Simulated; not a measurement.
# YbIn5Co, r2SCAN: a self-consistent calculation at fixed positions

Program: an electronic-structure code (development build), plane waves with its own PAW datasets. The cell matches entry 1536992 of the Crystallography Open Database, at 0.995 times its volume per atom.

## Input

Lengths are in Å, energies in eV and positions fractional. Keys for the starting density, mixing and convergence are left out.

```yaml
crystal:
  lattice:
    - [4.55200089, 0.0, 0.0]
    - [0.0, 4.55200089, 0.0]
    - [0.0, 0.0, 7.42158864]
  atoms:
    - { symbol: Yb, position: [0.0, 0.0, 0.0], spin: 1.0 }
    - { symbol: In, position: [0.5, 0.5, 0.0] }
    - { symbol: In, position: [0.5, 0.0, 0.30469] }
    - { symbol: In, position: [0.0, 0.5, 0.30469] }
    - { symbol: In, position: [0.5, 0.0, 0.69531] }
    - { symbol: In, position: [0.0, 0.5, 0.69531] }
    - { symbol: Co, position: [0.0, 0.0, 0.5], spin: -3.0 }
kpoints:
  mp_grid: { grid: [4, 4, 3], shift: [0.5, 0.5, 0.0] }
magnetization:
  spin_polarized: true
scf:
  occupations: { method: methfessel_paxton, width: 0.0307 }
hamiltonian:
  pseudopotentials: { kind: paw }
  xc: r2scan
basis:
  ecutwfc: 500
```

## Result

- Free energy: -46998.5016 eV per cell, -6714.0717 eV per atom (its zero depends on the PAW datasets)
- Energy extrapolated to zero smearing: -46998.5017 eV per cell
- Valence electrons: 106
- k-points at the start of the run: 6
- Spin: collinear
- Total spin moment of the cell: about -0.2 μB

Electrons near each atom are the smooth valence density's integral over a sphere (radii in Å: Yb 1.40, In 1.40, Co 1.39). The spheres may overlap, only waves up to 11 Å⁻¹ are summed, and the values aren't ionic charges. The spin moments are the program's own, from other spheres that don't overlap.

| Atom | Electrons | Spin moment, μB |
|---|---|---|
| Yb 1 | 22.09 | -0.02 |
| In 2 | 11.50 | 0.01 |
| In 3 | 11.55 | 0.00 |
| In 4 | 11.55 | 0.00 |
| In 5 | 11.55 | 0.00 |
| In 6 | 11.55 | 0.00 |
| Co 7 | 16.65 | -0.22 |

Long-wave Fourier components of the smooth valence density, as its integral over the cell times exp(-iG·r), in electrons:

| h k l | d, Å | Re | Im |
|---|---|---|---|
| 0 0 1 | 7.422 | 2.03 | 0.00 |
| 0 1 0 | 4.552 | 24.8 | 0.00 |
| 1 0 0 | 4.552 | 24.8 | 0.00 |
| 0 1 1 | 3.880 | -4.67 | 0.00 |
| 0 1 -1 | 3.880 | -4.67 | 0.00 |
| 1 0 1 | 3.880 | -4.67 | 0.00 |
| 1 0 -1 | 3.880 | -4.67 | 0.00 |
| 0 0 2 | 3.711 | 13.7 | 0.00 |
| 1 1 0 | 3.219 | 6.02 | 0.00 |
| 1 -1 0 | 3.219 | 6.02 | 0.00 |
| 1 1 1 | 2.953 | 21.2 | 0.00 |
| 1 1 -1 | 2.953 | 21.2 | 0.00 |
| 1 -1 1 | 2.953 | 21.2 | 0.00 |
| 1 -1 -1 | 2.953 | 21.2 | 0.00 |

This state isn't known to be the ground state.
